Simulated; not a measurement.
# Rb2Br6W, a composed functional +U: a self-consistent calculation at fixed positions

Program: an electronic-structure code (development build), plane waves with its own PAW datasets. The cell is strained, with displaced atoms. It was generated, and needn't be a real material.

## Input

Lengths are in Å, energies in eV and positions fractional. Keys for the starting density, mixing and convergence are left out.

```yaml
crystal:
  lattice:
    - [0.022833, 5.142243, 5.094459]
    - [5.247721, -0.044089, 5.16138]
    - [5.23449, 5.195933, -0.030858]
  atoms:
    - { symbol: Rb, position: [0.213579, 0.260788, 0.251532] }
    - { symbol: Rb, position: [0.762044, 0.802814, 0.680196] }
    - { symbol: Br, position: [0.792581, 0.216717, 0.232969] }
    - { symbol: Br, position: [0.193111, 0.788592, 0.243772] }
    - { symbol: Br, position: [0.254982, 0.797103, 0.738273] }
    - { symbol: Br, position: [0.729622, 0.25379, 0.767938] }
    - { symbol: Br, position: [0.219993, 0.267681, 0.78979] }
    - { symbol: Br, position: [0.766506, 0.746317, 0.262169] }
    - { symbol: W, position: [0.999476, 0.958462, 0.018413] }
kpoints:
  mp_grid: { grid: [3, 3, 3], shift: [0.0, 0.0, 0.5] }
magnetization:
  spin_polarized: false
scf:
  occupations: { method: fermi_dirac }
  lower_state_search: "off"
hamiltonian:
  pseudopotentials: { kind: paw }
  xc: { exchange: r2scan, correlation: pbe }
  hubbard: { projectors: atomic, sites: [{ species: W, l: d, u_eff: 3.83 }] }
basis:
  ecutwfc: 500
```

## Result

- Free energy: -33710.0596 eV per cell, -3745.5622 eV per atom (its zero depends on the PAW datasets)
- Energy extrapolated to zero smearing: -33710.0504 eV per cell
- Valence electrons: 74
- k-points at the start of the run: 14
- Spin: not polarised

Electrons near each atom are the smooth valence density's integral over a sphere (radii in Å: Rb 1.40, Br 1.40, W 1.40). The spheres may overlap, only waves up to 11 Å⁻¹ are summed, and the values aren't ionic charges.

| Atom | Electrons |
|---|---|
| Rb 1 | 7.47 |
| Rb 2 | 7.48 |
| Br 3 | 6.25 |
| Br 4 | 6.49 |
| Br 5 | 6.26 |
| Br 6 | 6.14 |
| Br 7 | 6.14 |
| Br 8 | 6.32 |
| W 9 | 12.75 |

Eigenvalues of the Hubbard occupation matrices (for one spin):

- W 9 5d: 0.38 0.43 0.69 0.70 0.97

Long-wave Fourier components of the smooth valence density, as its integral over the cell times exp(-iG·r), in electrons:

| h k l | d, Å | Re | Im |
|---|---|---|---|
| 0 1 0 | 6.038 | 16.3 | 2.00 |
| 0 0 1 | 6.018 | 10.4 | -2.00 |
| 1 1 1 | 5.969 | 13.0 | 1.38 |
| 1 0 0 | 5.934 | 17.9 | 0.43 |
| 0 1 1 | 5.230 | 8.13 | -3.02 |
| 1 0 1 | 5.190 | 8.84 | -9.01 |
| 1 1 0 | 5.143 | 8.14 | 3.66 |
| 0 1 -1 | 3.688 | 9.14 | -1.82 |
| 1 1 2 | 3.688 | 10.3 | 0.73 |
| 1 -1 0 | 3.680 | 11.8 | -0.81 |
| 1 2 1 | 3.680 | 11.0 | 4.72 |
| 1 0 -1 | 3.654 | 10.9 | 2.17 |
| 2 1 1 | 3.619 | 11.0 | -0.28 |
| 0 2 1 | 3.156 | 3.00 | 3.20 |

This state isn't known to be the ground state.
